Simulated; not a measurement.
# Cu2S2Zn2O2, PBE +U: a self-consistent calculation at fixed positions

Program: an electronic-structure code (development build), plane waves with its own PAW datasets. The cell is a known structure type with other elements put in, then strained and with its atoms displaced. It was generated, and needn't be a real material.

## Input

Lengths are in Å, energies in eV and positions fractional. Keys for the starting density, mixing and convergence are left out.

```yaml
crystal:
  lattice:
    - [3.942171, 0.025919, -0.027736]
    - [0.025919, 3.988578, -0.176625]
    - [-0.062737, -0.39952, 8.601189]
  atoms:
    - { symbol: Cu, position: [0.799445, 0.21048, 0.496845], spin: 1, spin_axis: [-0.92521, -0.02962, 0.37831] }
    - { symbol: Cu, position: [0.264662, 0.730989, 0.501563], spin: 1, spin_axis: [0.40011, 0.89028, -0.2175] }
    - { symbol: S, position: [0.245413, 0.236324, 0.350476] }
    - { symbol: S, position: [0.752375, 0.715567, 0.670974] }
    - { symbol: Zn, position: [0.245295, 0.726114, 0.98982] }
    - { symbol: Zn, position: [0.766249, 0.26687, 0.994833] }
    - { symbol: O, position: [0.235256, 0.205746, 0.905373] }
    - { symbol: O, position: [0.724728, 0.739862, 0.071154] }
kpoints:
  mp_grid: { grid: [5, 5, 2], shift: [0.5, 0.0, 0.0] }
magnetization:
  noncollinear: true
  spin_orbit: false
scf:
  occupations: { method: fermi_dirac }
hamiltonian:
  pseudopotentials: { kind: paw }
  xc: pbe
  hubbard:
    projectors: all-electron-ortho-atomic
    sites: [{ species: Cu, l: d, u_eff: 6.8 }]
basis:
  ecutwfc: 420
```

## Result

- Free energy: -22824.3086 eV per cell, -2853.0386 eV per atom (its zero depends on the PAW datasets)
- Energy extrapolated to zero smearing: -22824.2211 eV per cell
- Valence electrons: 86
- k-points at the start of the run: 50
- Spin: spinor wavefunctions, with every site's spin moment under 0.01 μB

Electrons near each atom are the smooth valence density's integral over a sphere (radii in Å: Cu 1.40, S 1.32, Zn 1.40, O 0.95). The spheres may overlap, only waves up to 11 Å⁻¹ are summed, and the values aren't ionic charges.

| Atom | Electrons |
|---|---|
| Cu 1 | 18.60 |
| Cu 2 | 18.56 |
| S 3 | 5.27 |
| S 4 | 5.12 |
| Zn 5 | 11.32 |
| Zn 6 | 11.39 |
| O 7 | 5.57 |
| O 8 | 5.59 |

Eigenvalues of the Hubbard occupation matrices (spin and orbital together):

- Cu 1 3d: 0.96 0.96 0.97 0.97 0.98 0.98 0.99 0.99 0.99 0.99
- Cu 2 3d: 0.96 0.96 0.97 0.97 0.98 0.98 0.99 0.99 0.99 0.99

Long-wave Fourier components of the smooth valence density, as its integral over the cell times exp(-iG·r), in electrons:

| h k l | d, Å | Re | Im |
|---|---|---|---|
| 0 0 1 | 8.575 | -9.66 | 2.05 |
| 0 0 2 | 4.287 | 54.1 | 3.46 |
| 0 1 0 | 3.976 | 0.22 | 0.44 |
| 1 0 0 | 3.942 | 4.52 | -0.80 |
| 0 1 -1 | 3.738 | -1.76 | 0.71 |
| 1 0 -1 | 3.600 | -2.63 | 0.86 |
| 1 0 1 | 3.563 | -2.44 | 1.87 |
| 0 1 1 | 3.489 | -4.50 | 0.33 |
| 0 1 -2 | 3.056 | -12.4 | -1.16 |
| 1 0 -2 | 2.921 | -7.66 | -1.41 |
| 1 0 2 | 2.882 | 15.2 | 1.13 |
| 0 0 3 | 2.858 | -7.62 | 1.02 |
| 1 1 0 | 2.816 | 31.4 | -3.99 |
| 0 1 2 | 2.792 | 11.6 | 2.71 |

This state isn't known to be the ground state.
